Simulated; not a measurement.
# P2Fe2C, ωPBEh: a self-consistent calculation at fixed positions

Program: an electronic-structure code (development build), plane waves with its own PAW datasets. The cell is a known structure type with other elements put in, at an estimated volume. It was generated, and needn't be a real material.

## Input

Lengths are in Å, energies in eV and positions fractional. Keys for the starting density, mixing and convergence are left out.

```yaml
crystal:
  lattice:
    - [0.0, 3.551368, 0.0]
    - [3.551368, 0.0, 0.0]
    - [1.775684, 1.775684, -4.599274]
  atoms:
    - { symbol: P, position: [0.3643, 0.3643, 0.2714] }
    - { symbol: P, position: [0.6357, 0.6357, 0.7286] }
    - { symbol: Fe, position: [0.75, 0.25, 0.5] }
    - { symbol: Fe, position: [0.25, 0.75, 0.5] }
    - { symbol: C, position: [0.0, 0.0, 0.0] }
kpoints:
  mp_grid: { grid: [3, 3, 2], shift: [0, 0, 0] }
magnetization:
  spin_polarized: false
scf:
  occupations: { method: fermi_dirac }
hamiltonian:
  pseudopotentials: { kind: paw }
  xc: wpbeh
basis:
  ecutwfc: 420
```

## Result

The hybrid ran on the mesh above. Its free energy and density were then corrected to a 5×5×4 mesh, by adding the change that a PBE run showed between the two meshes.

- Free energy: -10715.6920 eV per cell, -2143.1384 eV per atom (its zero depends on the PAW datasets)
- Valence electrons: 46
- k-points at the start of the run: 8
- Spin: not polarised

Electrons near each atom are the smooth valence density's integral over a sphere (radii in Å: P 1.39, Fe 1.40, C 1.06). The spheres may overlap, only waves up to 11 Å⁻¹ are summed, and the values aren't ionic charges.

| Atom | Electrons |
|---|---|
| P 1 | 5.74 |
| P 2 | 5.74 |
| Fe 3 | 17.20 |
| Fe 4 | 17.20 |
| C 5 | 2.98 |

Long-wave Fourier components of the smooth valence density, as its integral over the cell times exp(-iG·r), in electrons:

| h k l | d, Å | Re | Im |
|---|---|---|---|
| 0 0 1 | 4.599 | -25.4 | 0.00 |
| 0 1 0 | 3.313 | -0.39 | 0.00 |
| 0 1 1 | 3.313 | -0.39 | 0.00 |
| 1 0 0 | 3.313 | -0.39 | 0.00 |
| 1 0 1 | 3.313 | -0.39 | 0.00 |
| 1 1 1 | 2.511 | -16.8 | 0.00 |
| 1 -1 0 | 2.511 | -16.8 | 0.00 |
| 0 1 2 | 2.321 | 2.89 | 0.00 |
| 0 1 -1 | 2.321 | 2.89 | 0.00 |
| 1 0 2 | 2.321 | 2.89 | 0.00 |
| 1 0 -1 | 2.321 | 2.89 | 0.00 |
| 0 0 2 | 2.300 | 19.1 | 0.00 |
| 1 1 0 | 2.204 | 19.4 | 0.00 |
| 1 1 2 | 2.204 | 19.4 | 0.00 |

This state isn't known to be the ground state.
